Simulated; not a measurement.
# Cu2Br2, a composed functional: a self-consistent calculation at fixed positions

Program: an electronic-structure code (development build), plane waves with its own PAW datasets. The cell is a known structure type with other elements put in, at an estimated volume. It was generated, and needn't be a real material.

## Input

Lengths are in Å, energies in eV and positions fractional. Keys for the starting density, mixing and convergence are left out.

```yaml
crystal:
  lattice:
    - [4.14378226, 0.0, 0.0]
    - [-2.07189164, 3.58862162, 0.0]
    - [0.0, 0.0, 6.80385779]
  atoms:
    - { symbol: Cu, position: [0.33333, 0.66667, 0.0] }
    - { symbol: Cu, position: [0.66666, 0.33333, 0.5] }
    - { symbol: Br, position: [0.33333, 0.66667, 0.385] }
    - { symbol: Br, position: [0.66666, 0.33333, 0.885] }
kpoints:
  mp_grid: { grid: [5, 5, 3], shift: [0.0, 0.0, 0.5] }
magnetization:
  spin_polarized: false
scf:
  occupations: { method: fermi_dirac, width: 0.117 }
  lower_state_search: "off"
hamiltonian:
  pseudopotentials: { kind: paw }
  xc:
    exchange: { pbe: { weight: 1.0, kappa: 1.013, mu: 0.1127 } }
    correlation: lda
basis:
  ecutwfc: 420
```

## Result

- Free energy: -18751.1839 eV per cell, -4687.7960 eV per atom (its zero depends on the PAW datasets)
- Energy extrapolated to zero smearing: -18751.1821 eV per cell
- Valence electrons: 52
- k-points at the start of the run: 10
- Spin: not polarised

Electrons near each atom are the smooth valence density's integral over a sphere (radii in Å: Cu 1.40, Br 1.40). The spheres may overlap, only waves up to 11 Å⁻¹ are summed, and the values aren't ionic charges.

| Atom | Electrons |
|---|---|
| Cu 1 | 18.31 |
| Cu 2 | 18.31 |
| Br 3 | 6.19 |
| Br 4 | 6.19 |

Long-wave Fourier components of the smooth valence density, as its integral over the cell times exp(-iG·r), in electrons:

| h k l | d, Å | Re | Im |
|---|---|---|---|
| 1 0 0 | 3.589 | -19.4 | 0.00 |
| 1 -1 0 | 3.589 | -19.4 | 0.00 |
| 0 1 0 | 3.589 | -19.4 | 0.00 |
| 0 0 2 | 3.402 | 31.6 | 6.93 |
| 1 0 1 | 3.174 | -3.59 | -21.8 |
| 1 0 -1 | 3.174 | 3.59 | -21.8 |
| 1 -1 1 | 3.174 | 3.59 | 21.8 |
| 1 -1 -1 | 3.174 | -3.59 | 21.8 |
| 0 1 1 | 3.174 | 3.59 | 21.8 |
| 0 1 -1 | 3.174 | -3.59 | 21.8 |
| 1 0 2 | 2.469 | -13.5 | -1.79 |
| 1 0 -2 | 2.469 | -13.5 | 1.79 |
| 0 1 2 | 2.469 | -13.5 | -1.79 |
| 0 1 -2 | 2.469 | -13.5 | 1.79 |

This state isn't known to be the ground state.
